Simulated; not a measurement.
# MgInLi2, PBE: a self-consistent calculation at fixed positions

Program: an electronic-structure code (development build), plane waves with its own PAW datasets. The cell is a known structure type with other elements put in, then strained and with its atoms displaced. It was generated, and needn't be a real material.

## Input

Lengths are in Å, energies in eV and positions fractional. Keys for the starting density, mixing and convergence are left out.

```yaml
crystal:
  lattice:
    - [0.139155, 3.230497, 3.503092]
    - [3.297313, 0.09841, 3.543837]
    - [3.394777, 3.368706, 0.000946]
  atoms:
    - { symbol: Mg, position: [0.014524, 0.973133, 0.025611] }
    - { symbol: In, position: [0.485168, 0.478486, 0.512919] }
    - { symbol: Li, position: [0.265317, 0.246676, 0.25027] }
    - { symbol: Li, position: [0.717864, 0.788965, 0.732194] }
kpoints:
  mp_grid: { grid: [5, 5, 5], shift: [0.0, 0.5, 0.0] }
magnetization:
  spin_polarized: false
scf:
  occupations: { method: fermi_dirac }
  lower_state_search: "off"
hamiltonian:
  pseudopotentials: { kind: paw }
  xc: pbe
basis:
  ecutwfc: 420
```

## Result

- Free energy: -7931.7941 eV per cell, -1982.9485 eV per atom (its zero depends on the PAW datasets)
- Energy extrapolated to zero smearing: -7931.7702 eV per cell
- Valence electrons: 29
- k-points at the start of the run: 63
- Spin: not polarised

Electrons near each atom are the smooth valence density's integral over a sphere (radii in Å: Mg 1.40, In 1.40, Li 1.40). The spheres may overlap, only waves up to 11 Å⁻¹ are summed, and the values aren't ionic charges.

| Atom | Electrons |
|---|---|
| Mg 1 | 8.86 |
| In 2 | 11.48 |
| Li 3 | 2.76 |
| Li 4 | 2.79 |

Long-wave Fourier components of the smooth valence density, as its integral over the cell times exp(-iG·r), in electrons:

| h k l | d, Å | Re | Im |
|---|---|---|---|
| 1 1 1 | 3.957 | -1.00 | -2.03 |
| 0 0 1 | 3.956 | -1.72 | -0.53 |
| 0 1 0 | 3.791 | -0.73 | 0.03 |
| 1 0 0 | 3.732 | -1.85 | -1.58 |
| 1 1 0 | 3.523 | 11.8 | 2.79 |
| 0 1 1 | 3.270 | 11.5 | 0.72 |
| 1 0 1 | 3.244 | 11.3 | -2.15 |
| 1 2 1 | 2.412 | 15.3 | 1.84 |
| 0 1 -1 | 2.401 | 15.0 | 2.82 |
| 1 1 2 | 2.391 | 15.3 | -0.98 |
| 1 0 -1 | 2.381 | 15.3 | 1.46 |
| 2 1 1 | 2.372 | 15.1 | 0.45 |
| 1 -1 0 | 2.224 | 14.3 | -1.32 |
| 2 2 1 | 2.108 | 0.98 | -1.89 |

This state isn't known to be the ground state.
